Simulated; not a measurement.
# CuSe, PBE with spin-orbit coupling: a self-consistent calculation at fixed positions

Program: an electronic-structure code (development build), plane waves with its own PAW datasets. The cell is a known structure type with other elements put in, at an estimated volume. It was generated, and needn't be a real material.

## Input

Lengths are in Å, energies in eV and positions fractional. Keys for the starting density, mixing and convergence are left out.

```yaml
crystal:
  lattice:
    - [0.0, 2.625484, 2.625484]
    - [2.625484, 0.0, 2.625484]
    - [2.625484, 2.625484, 0.0]
  atoms:
    - { symbol: Cu, position: [0.0, 0.0, 0.0], spin: 1, spin_axis: [0.70711, 0.70711, 0.0] }
    - { symbol: Se, position: [0.5, 0.5, 0.5] }
kpoints:
  mp_grid: { grid: [6, 6, 6], shift: [0.0, 0.0, 0.0] }
magnetization:
  noncollinear: true
  spin_orbit: true
scf:
  occupations: { method: fermi_dirac, width: 0.0135 }
hamiltonian:
  pseudopotentials: { kind: paw_fr }
  xc: pbe
basis:
  ecutwfc: 420
```

## Result

- Free energy: -12094.8373 eV per cell, -6047.4187 eV per atom (its zero depends on the PAW datasets)
- Energy extrapolated to zero smearing: -12094.8364 eV per cell
- Valence electrons: 35
- k-points at the start of the run: 46
- Spin: spinor wavefunctions
- Total spin moment of the cell: about (0.1, 0.1, 0.0) μB

Electrons near each atom are the smooth valence density's integral over a sphere (radii in Å: Cu 1.40, Se 1.40). The spheres may overlap, only waves up to 11 Å⁻¹ are summed, and the values aren't ionic charges. The spin moments are the program's own, under a smooth weight round each atom that overlaps its neighbours', so an atom can show some of a neighbour's spin and they needn't add up to the total.

| Atom | Electrons | Spin moment (x, y, z), μB |
|---|---|---|
| Cu 1 | 18.48 | 0.02, 0.02, 0.00 |
| Se 2 | 15.05 | 0.02, 0.02, 0.00 |

Long-wave Fourier components of the smooth valence density, as the integral over the cell of the density times exp(-iG·r), in electrons:

| h k l | d, Å | Re | Im |
|---|---|---|---|
| 0 0 1 | 3.032 | 3.67 | 0.00 |
| 0 1 0 | 3.032 | 3.67 | 0.00 |
| 1 0 0 | 3.032 | 3.67 | 0.00 |
| 1 1 1 | 3.032 | 3.67 | 0.00 |
| 0 1 1 | 2.626 | 23.4 | 0.00 |
| 1 0 1 | 2.626 | 23.4 | 0.00 |
| 1 1 0 | 2.626 | 23.4 | 0.00 |
| 1 1 2 | 1.857 | 17.9 | 0.00 |
| 1 2 1 | 1.857 | 17.9 | 0.00 |
| 1 -1 0 | 1.857 | 17.9 | 0.00 |
| 2 1 1 | 1.857 | 17.9 | 0.00 |
| 0 1 -1 | 1.857 | 17.9 | 0.00 |
| 1 0 -1 | 1.857 | 17.9 | 0.00 |
| 0 1 2 | 1.583 | 3.18 | 0.00 |

This state isn't known to be the ground state.
